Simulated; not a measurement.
# Tl4S4, a composed functional: a self-consistent calculation at fixed positions

Program: an electronic-structure code (development build), plane waves with its own PAW datasets. The cell is a known structure type with other elements put in, at an estimated volume, with no exact symmetry. It was generated, and needn't be a real material.

## Input

Lengths are in Å, energies in eV and positions fractional. Keys for the starting density, mixing and convergence are left out.

```yaml
crystal:
  lattice:
    - [-4.20986007, 4.17921833, 3.37564199]
    - [4.14704096, -4.1397933, 3.25857332]
    - [3.95826657, 3.8881998, -3.33050088]
  atoms:
    - { symbol: Tl, position: [0.761723, 0.257491, 0.496744] }
    - { symbol: Tl, position: [0.249008, 0.752782, 0.501047] }
    - { symbol: Tl, position: [0.259358, 0.242769, 0.031106] }
    - { symbol: Tl, position: [0.7648, 0.768148, 0.012525] }
    - { symbol: S, position: [0.671612, 0.167933, 0.872459] }
    - { symbol: S, position: [0.162309, 0.287805, 0.500802] }
    - { symbol: S, position: [0.30738, 0.791448, 0.137342] }
    - { symbol: S, position: [0.811814, 0.662635, 0.506947] }
kpoints:
  mp_grid: { grid: [4, 4, 3], shift: [0.5, 0.5, 0.5] }
magnetization:
  spin_polarized: false
scf:
  occupations: { method: gaussian, width: 0.2883 }
  lower_state_search: "off"
hamiltonian:
  pseudopotentials: { kind: paw }
  xc: { exchange: { slater: 0.23, b88: 0.77 }, correlation: pbe }
basis:
  ecutwfc: 420
```

## Result

- Free energy: -49120.9914 eV per cell, -6140.1239 eV per atom (its zero depends on the PAW datasets)
- Energy extrapolated to zero smearing: -49120.9857 eV per cell
- Valence electrons: 76
- k-points at the start of the run: 24
- Spin: not polarised

Electrons near each atom are the smooth valence density's integral over a sphere (radii in Å: Tl 1.40, S 1.32). The spheres may overlap, only waves up to 11 Å⁻¹ are summed, and the values aren't ionic charges.

| Atom | Electrons |
|---|---|
| Tl 1 | 11.25 |
| Tl 2 | 11.25 |
| Tl 3 | 11.14 |
| Tl 4 | 11.14 |
| S 5 | 5.11 |
| S 6 | 5.10 |
| S 7 | 5.13 |
| S 8 | 5.14 |

Long-wave Fourier components of the smooth valence density, as its integral over the cell times exp(-iG·r), in electrons:

| h k l | d, Å | Re | Im |
|---|---|---|---|
| 1 -1 0 | 5.895 | -3.40 | -0.72 |
| 0 0 1 | 5.540 | -3.25 | -2.94 |
| 1 0 -1 | 5.175 | 0.08 | 0.09 |
| 1 0 0 | 5.148 | 1.51 | 0.04 |
| 0 1 -1 | 5.094 | 3.06 | 0.30 |
| 0 1 0 | 5.086 | 1.29 | -0.17 |
| 1 -1 -1 | 4.046 | 25.0 | 1.93 |
| 1 -1 1 | 4.028 | 25.3 | -2.13 |
| 1 1 -1 | 3.317 | -18.1 | 3.65 |
| 2 -1 -1 | 3.267 | -6.62 | -0.28 |
| 2 -1 0 | 3.255 | 6.88 | 0.16 |
| 1 -2 0 | 3.208 | -5.48 | 1.65 |
| 1 -2 1 | 3.206 | 10.9 | -2.43 |
| 1 0 -2 | 3.130 | 10.5 | 1.31 |

This state isn't known to be the ground state.
